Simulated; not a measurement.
# Ge3SiLa4In2, PBE with spin-orbit coupling: a self-consistent calculation at fixed positions

Program: an electronic-structure code (development build), plane waves with its own PAW datasets. The cell is a crystal's, with a point defect. It was generated, and needn't be a real material.

## Input

Lengths are in Å, energies in eV and positions fractional. Keys for the starting density, mixing and convergence are left out.

```yaml
crystal:
  lattice:
    - [7.71377, 0.139331, 0.111057]
    - [0.139331, 7.698091, -0.218436]
    - [0.064075, -0.126029, 4.560294]
  atoms:
    - { symbol: Ge, position: [0.379309, 0.897091, 0.003084] }
    - { symbol: Ge, position: [0.135995, 0.385611, 0.989629] }
    - { symbol: Ge, position: [0.62427, 0.125861, 0.008629] }
    - { symbol: Si, position: [0.875921, 0.630928, 0.014812] }
    - { symbol: La, position: [0.18496, 0.685783, 0.478633] }
    - { symbol: La, position: [0.330433, 0.175263, 0.458293] }
    - { symbol: La, position: [0.823704, 0.317935, 0.512876] }
    - { symbol: La, position: [0.684607, 0.821905, 0.500069] }
    - { symbol: In, position: [0.997074, 0.992599, 0.001708] }
    - { symbol: In, position: [0.505016, 0.49564, 0.986285] }
kpoints:
  mp_grid: { grid: [3, 3, 4], shift: [0.5, 0.5, 0.0] }
magnetization:
  noncollinear: true
  spin_orbit: true
scf:
  occupations: { method: gaussian, width: 0.0165 }
hamiltonian:
  pseudopotentials: { kind: paw_fr }
  xc: pbe
basis:
  ecutwfc: 420
```

## Result

- Free energy: -49748.9751 eV per cell, -4974.8975 eV per atom (its zero depends on the PAW datasets)
- Energy extrapolated to zero smearing: -49748.9741 eV per cell
- Valence electrons: 116
- k-points at the start of the run: 19
- Spin: spinor wavefunctions, with every site's spin moment under 0.01 μB

Electrons near each atom are the smooth valence density's integral over a sphere (radii in Å: Ge 1.40, Si 1.40, La 1.40, In 1.40). The spheres may overlap, only waves up to 11 Å⁻¹ are summed, and the values aren't ionic charges.

| Atom | Electrons |
|---|---|
| Ge 1 | 12.96 |
| Ge 2 | 12.88 |
| Ge 3 | 12.97 |
| Si 4 | 3.19 |
| La 5 | 8.19 |
| La 6 | 8.24 |
| La 7 | 8.18 |
| La 8 | 8.22 |
| In 9 | 11.44 |
| In 10 | 11.42 |

Long-wave Fourier components of the smooth valence density, as its integral over the cell times exp(-iG·r), in electrons:

| h k l | d, Å | Re | Im |
|---|---|---|---|
| 1 0 0 | 7.707 | -8.19 | -6.56 |
| 0 1 0 | 7.685 | 8.29 | -7.20 |
| 1 1 0 | 5.547 | -0.86 | 2.83 |
| 1 -1 0 | 5.343 | -8.98 | 6.79 |
| 0 0 1 | 4.553 | 30.6 | -1.70 |
| 0 1 -1 | 4.019 | 6.46 | -4.63 |
| 1 0 1 | 3.973 | -8.65 | -6.01 |
| 1 0 -1 | 3.870 | -5.51 | -7.32 |
| 2 0 0 | 3.854 | 3.26 | -8.19 |
| 0 2 0 | 3.843 | 7.92 | 9.97 |
| 0 1 1 | 3.823 | 6.70 | -9.53 |
| 1 -1 1 | 3.574 | -1.68 | 7.94 |
| 1 1 -1 | 3.553 | 5.61 | 0.71 |
| 2 1 0 | 3.498 | -6.39 | 9.04 |

This state isn't known to be the ground state.
